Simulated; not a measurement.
# Ti10Rh2Sb4, r2SCAN: a self-consistent calculation at fixed positions

Program: an electronic-structure code (development build), plane waves with its own PAW datasets. The cell is strained, with displaced atoms. It was generated, and needn't be a real material.

## Input

Lengths are in Å, energies in eV and positions fractional. Keys for the starting density, mixing and convergence are left out.

```yaml
crystal:
  lattice:
    - [-0.007392, -0.020646, 5.313119]
    - [5.262255, -5.255114, 2.669636]
    - [5.26482, 5.250287, -2.684223]
  atoms:
    - { symbol: Ti, position: [0.192091, 0.885205, 0.283762] }
    - { symbol: Ti, position: [0.083743, 0.757798, 0.863948] }
    - { symbol: Ti, position: [0.731574, 0.148852, 0.692152] }
    - { symbol: Ti, position: [0.920564, 0.290237, 0.142866] }
    - { symbol: Ti, position: [0.289289, 0.319262, 0.869712] }
    - { symbol: Ti, position: [0.431917, 0.867963, 0.722091] }
    - { symbol: Ti, position: [0.714534, 0.716194, 0.110099] }
    - { symbol: Ti, position: [0.494973, 0.147881, 0.249095] }
    - { symbol: Ti, position: [0.732528, 0.453281, 0.496369] }
    - { symbol: Ti, position: [0.215061, 0.503172, 0.491961] }
    - { symbol: Rh, position: [0.225804, 0.015702, 0.965418] }
    - { symbol: Rh, position: [0.712621, 0.982967, 0.990651] }
    - { symbol: Sb, position: [0.631547, 0.526272, 0.814521] }
    - { symbol: Sb, position: [0.117575, 0.185237, 0.478723] }
    - { symbol: Sb, position: [0.351673, 0.49971, 0.187694] }
    - { symbol: Sb, position: [0.899481, 0.822828, 0.538761] }
kpoints:
  mp_grid: { grid: [4, 3, 3], shift: [0.0, 0.5, 0.0] }
magnetization:
  spin_polarized: false
scf:
  occupations: { method: fermi_dirac, width: 0.0172 }
  lower_state_search: "off"
hamiltonian:
  pseudopotentials: { kind: paw }
  xc: r2scan
basis:
  ecutwfc: 500
```

## Result

- Free energy: -63876.2556 eV per cell, -3992.2660 eV per atom (its zero depends on the PAW datasets)
- Energy extrapolated to zero smearing: -63876.2472 eV per cell
- Valence electrons: 214
- k-points at the start of the run: 19
- Spin: not polarised

Electrons near each atom are the smooth valence density's integral over a sphere (radii in Å: Ti 1.40, Rh 1.40, Sb 1.40). The spheres may overlap, only waves up to 11 Å⁻¹ are summed, and the values aren't ionic charges.

| Atom | Electrons |
|---|---|
| Ti 1 | 10.72 |
| Ti 2 | 11.15 |
| Ti 3 | 10.77 |
| Ti 4 | 10.83 |
| Ti 5 | 10.73 |
| Ti 6 | 11.09 |
| Ti 7 | 10.90 |
| Ti 8 | 10.90 |
| Ti 9 | 11.20 |
| Ti 10 | 11.06 |
| Rh 11 | 16.67 |
| Rh 12 | 16.67 |
| Sb 13 | 13.46 |
| Sb 14 | 13.53 |
| Sb 15 | 13.45 |
| Sb 16 | 13.45 |

Long-wave Fourier components of the smooth valence density, as its integral over the cell times exp(-iG·r), in electrons:

| h k l | d, Å | Re | Im |
|---|---|---|---|
| 0 1 0 | 7.432 | 13.7 | -2.12 |
| 0 0 1 | 7.425 | 14.9 | 4.97 |
| 0 1 1 | 5.263 | 8.58 | 11.2 |
| 0 1 -1 | 5.242 | 27.6 | 1.08 |
| 1 1 -1 | 4.754 | -7.26 | -3.79 |
| 1 0 -1 | 4.748 | -5.76 | 4.19 |
| 1 1 0 | 4.738 | 3.54 | 1.05 |
| 1 0 0 | 4.724 | -0.58 | -5.74 |
| 0 2 0 | 3.716 | 13.1 | 10.6 |
| 0 0 2 | 3.713 | 12.8 | 1.16 |
| 1 0 -2 | 3.532 | 4.85 | 4.24 |
| 1 1 -2 | 3.531 | -22.1 | -2.35 |
| 1 2 -1 | 3.528 | 14.9 | -4.30 |
| 1 2 0 | 3.524 | -19.8 | 3.32 |

This state isn't known to be the ground state.
